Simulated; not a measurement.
# MoKCs2F6, r2SCAN with spin-orbit coupling: a self-consistent calculation at fixed positions

Program: an electronic-structure code (development build), plane waves with its own PAW datasets. The cell is a known structure type with other elements put in, at an estimated volume. It was generated, and needn't be a real material.

## Input

Lengths are in Å, energies in eV and positions fractional. Keys for the starting density, mixing and convergence are left out.

```yaml
crystal:
  lattice:
    - [0.0, 4.475337, 4.475337]
    - [4.475337, 0.0, 4.475337]
    - [4.475337, 4.475337, 0.0]
  atoms:
    - { symbol: Mo, position: [0.0, 0.0, 0.0] }
    - { symbol: K, position: [0.5, 0.5, 0.5] }
    - { symbol: Cs, position: [0.25, 0.25, 0.25] }
    - { symbol: Cs, position: [0.75, 0.75, 0.75] }
    - { symbol: F, position: [0.773, 0.227, 0.227] }
    - { symbol: F, position: [0.227, 0.773, 0.227] }
    - { symbol: F, position: [0.227, 0.773, 0.773] }
    - { symbol: F, position: [0.773, 0.227, 0.773] }
    - { symbol: F, position: [0.227, 0.227, 0.773] }
    - { symbol: F, position: [0.773, 0.773, 0.227] }
kpoints:
  mp_grid: { grid: [4, 4, 4], shift: [0.0, 0.0, 0.0] }
magnetization:
  noncollinear: true
  spin_orbit: true
scf:
  occupations: { method: fermi_dirac }
hamiltonian:
  pseudopotentials: { kind: paw_fr }
  xc: r2scan
basis:
  ecutwfc: 500
```

## Result

- Free energy: -22718.3074 eV per cell, -2271.8307 eV per atom (its zero depends on the PAW datasets)
- Energy extrapolated to zero smearing: -22718.1200 eV per cell
- Valence electrons: 83
- k-points at the start of the run: 8
- Spin: spinor wavefunctions, with every site's spin moment under 0.01 μB

Electrons near each atom are the smooth valence density's integral over a sphere (radii in Å: Mo 1.40, K 1.40, Cs 1.40, F 0.96). The spheres may overlap, only waves up to 11 Å⁻¹ are summed, and the values aren't ionic charges.

| Atom | Electrons |
|---|---|
| Mo 1 | 12.91 |
| K 2 | 7.98 |
| Cs 3 | 6.70 |
| Cs 4 | 6.70 |
| F 5 | 6.76 |
| F 6 | 6.76 |
| F 7 | 6.76 |
| F 8 | 6.76 |
| F 9 | 6.76 |
| F 10 | 6.76 |

Long-wave Fourier components of the smooth valence density, as its integral over the cell times exp(-iG·r), in electrons:

| h k l | d, Å | Re | Im |
|---|---|---|---|
| 0 0 1 | 5.168 | 9.53 | 0.00 |
| 0 1 0 | 5.168 | 9.53 | 0.00 |
| 1 0 0 | 5.168 | 9.53 | 0.00 |
| 1 1 1 | 5.168 | 9.53 | 0.00 |
| 0 1 1 | 4.475 | 19.7 | 0.00 |
| 1 0 1 | 4.475 | 19.7 | 0.00 |
| 1 1 0 | 4.475 | 19.7 | 0.00 |
| 0 1 -1 | 3.164 | 9.55 | 0.00 |
| 1 0 -1 | 3.164 | 9.55 | 0.00 |
| 1 1 2 | 3.164 | 9.55 | 0.00 |
| 1 -1 0 | 3.164 | 9.55 | 0.00 |
| 1 2 1 | 3.164 | 9.55 | 0.00 |
| 2 1 1 | 3.164 | 9.55 | 0.00 |
| 0 1 2 | 2.699 | 0.90 | 0.00 |

A later search on this cell and these settings reached a state 192 meV per atom lower, so the state above isn't the ground state.
